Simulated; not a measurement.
# NbSi2Au2, r2SCAN: a self-consistent calculation at fixed positions

Program: an electronic-structure code (development build), plane waves with its own PAW datasets. The cell is a known structure type with other elements put in, then strained and with its atoms displaced. It was generated, and needn't be a real material.

## Input

Lengths are in Å, energies in eV and positions fractional. Keys for the starting density, mixing and convergence are left out.

```yaml
crystal:
  lattice:
    - [0.089222, 4.164963, 0.128711]
    - [4.063518, 0.089222, 0.031067]
    - [2.039158, 1.97292, -4.696533]
  atoms:
    - { symbol: Nb, position: [0.998324, 0.989779, 0.998883] }
    - { symbol: Si, position: [0.408852, 0.392625, 0.21836] }
    - { symbol: Si, position: [0.602115, 0.604993, 0.78617] }
    - { symbol: Au, position: [0.745611, 0.264053, 0.494979] }
    - { symbol: Au, position: [0.240307, 0.727912, 0.504254] }
kpoints:
  mp_grid: { grid: [5, 5, 4], shift: [0.5, 0.0, 0.0] }
magnetization:
  spin_polarized: false
scf:
  occupations: { method: fermi_dirac }
  lower_state_search: "off"
hamiltonian:
  pseudopotentials: { kind: paw }
  xc: r2scan
basis:
  ecutwfc: 500
```

## Result

- Free energy: -32167.1482 eV per cell, -6433.4296 eV per atom (its zero depends on the PAW datasets)
- Energy extrapolated to zero smearing: -32167.0940 eV per cell
- Valence electrons: 59
- k-points at the start of the run: 51
- Spin: not polarised

Electrons near each atom are the smooth valence density's integral over a sphere (radii in Å: Nb 1.40, Si 1.40, Au 1.40). The spheres may overlap, only waves up to 11 Å⁻¹ are summed, and the values aren't ionic charges.

| Atom | Electrons |
|---|---|
| Nb 1 | 11.05 |
| Si 2 | 4.11 |
| Si 3 | 4.03 |
| Au 4 | 18.28 |
| Au 5 | 18.26 |

Long-wave Fourier components of the smooth valence density, as its integral over the cell times exp(-iG·r), in electrons:

| h k l | d, Å | Re | Im |
|---|---|---|---|
| 0 0 1 | 4.769 | -20.1 | -0.03 |
| 1 0 0 | 3.900 | 5.92 | 0.23 |
| 0 1 0 | 3.754 | 2.36 | 0.45 |
| 1 0 1 | 3.725 | 6.03 | 0.30 |
| 0 1 1 | 3.718 | 7.83 | 0.68 |
| 1 1 1 | 2.968 | -14.3 | -1.21 |
| 1 -1 0 | 2.844 | -14.1 | -0.85 |
| 1 0 -1 | 2.605 | 5.12 | -0.02 |
| 1 1 0 | 2.584 | 26.0 | 1.82 |
| 0 1 -1 | 2.520 | 8.51 | 0.38 |
| 0 1 2 | 2.487 | 4.52 | 0.38 |
| 1 -1 -1 | 2.480 | 24.8 | -0.01 |
| 1 1 2 | 2.461 | 24.2 | 1.88 |
| 1 0 2 | 2.452 | 4.67 | 0.07 |

This state isn't known to be the ground state.
